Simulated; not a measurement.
# Nb2Cl6, a composed functional: a self-consistent calculation at fixed positions

Program: an electronic-structure code (development build), plane waves with its own PAW datasets. The cell is a known structure type with other elements put in, at an estimated volume. It was generated, and needn't be a real material.

## Input

Lengths are in Å, energies in eV and positions fractional. Keys for the starting density, mixing and convergence are left out.

```yaml
crystal:
  lattice:
    - [3.046866, 5.277322, 0.0]
    - [-3.046866, 5.277322, 0.0]
    - [-3.046866, 1.759104, 5.858578]
  atoms:
    - { symbol: Nb, position: [0.3333, 0.3334, 0.9999] }
    - { symbol: Nb, position: [0.6667, 0.6666, 0.0001] }
    - { symbol: Cl, position: [0.078, 0.1773, 0.234] }
    - { symbol: Cl, position: [0.7447, 0.844, 0.234] }
    - { symbol: Cl, position: [0.4113, 0.5107, 0.234] }
    - { symbol: Cl, position: [0.922, 0.8227, 0.766] }
    - { symbol: Cl, position: [0.2553, 0.156, 0.766] }
    - { symbol: Cl, position: [0.5887, 0.4893, 0.766] }
kpoints:
  mp_grid: { grid: [2, 3, 2], shift: [0, 0, 0] }
magnetization:
  spin_polarized: false
scf:
  occupations: { method: fermi_dirac, width: 0.0699 }
hamiltonian:
  pseudopotentials: { kind: paw }
  xc:
    exchange: pbe
    correlation: pbe
    exx: [{ coeff: 0.297, omega: 0.571 }, { coeff: 0.074 }]
basis:
  ecutwfc: 420
```

## Result

The hybrid ran on the mesh above. Its free energy and density were then corrected to a 4×4×3 mesh, by adding the change that a PBE run showed between the two meshes.

- Free energy: -15599.7000 eV per cell, -1949.9625 eV per atom (its zero depends on the PAW datasets)
- Valence electrons: 68
- k-points at the start of the run: 8
- Spin: not polarised

Electrons near each atom are the smooth valence density's integral over a sphere (radii in Å: Nb 1.40, Cl 1.28). The spheres may overlap, only waves up to 11 Å⁻¹ are summed, and the values aren't ionic charges.

| Atom | Electrons |
|---|---|
| Nb 1 | 11.29 |
| Nb 2 | 11.29 |
| Cl 3 | 6.31 |
| Cl 4 | 6.31 |
| Cl 5 | 6.31 |
| Cl 6 | 6.31 |
| Cl 7 | 6.31 |
| Cl 8 | 6.31 |

Long-wave Fourier components of the smooth valence density, as the integral over the cell of the density times exp(-iG·r), in electrons:

| h k l | d, Å | Re | Im |
|---|---|---|---|
| 0 0 1 | 5.859 | 24.6 | 0.00 |
| 0 1 1 | 5.054 | -9.85 | 0.00 |
| 1 0 0 | 5.054 | -9.83 | 0.00 |
| 1 1 0 | 5.054 | -9.85 | 0.00 |
| 1 0 -1 | 4.524 | -9.31 | 0.00 |
| 1 1 1 | 4.524 | -9.28 | 0.00 |
| 0 1 0 | 4.524 | -9.27 | 0.00 |
| 0 1 2 | 3.377 | -7.46 | 0.00 |
| 1 0 1 | 3.377 | -7.40 | 0.00 |
| 1 1 -1 | 3.377 | -7.45 | 0.00 |
| 1 -1 -1 | 3.047 | 2.98 | 0.00 |
| 1 2 1 | 3.047 | 2.96 | 0.00 |
| 2 1 0 | 3.047 | 2.93 | 0.00 |
| 0 0 2 | 2.929 | -6.72 | 0.00 |

This state isn't known to be the ground state.
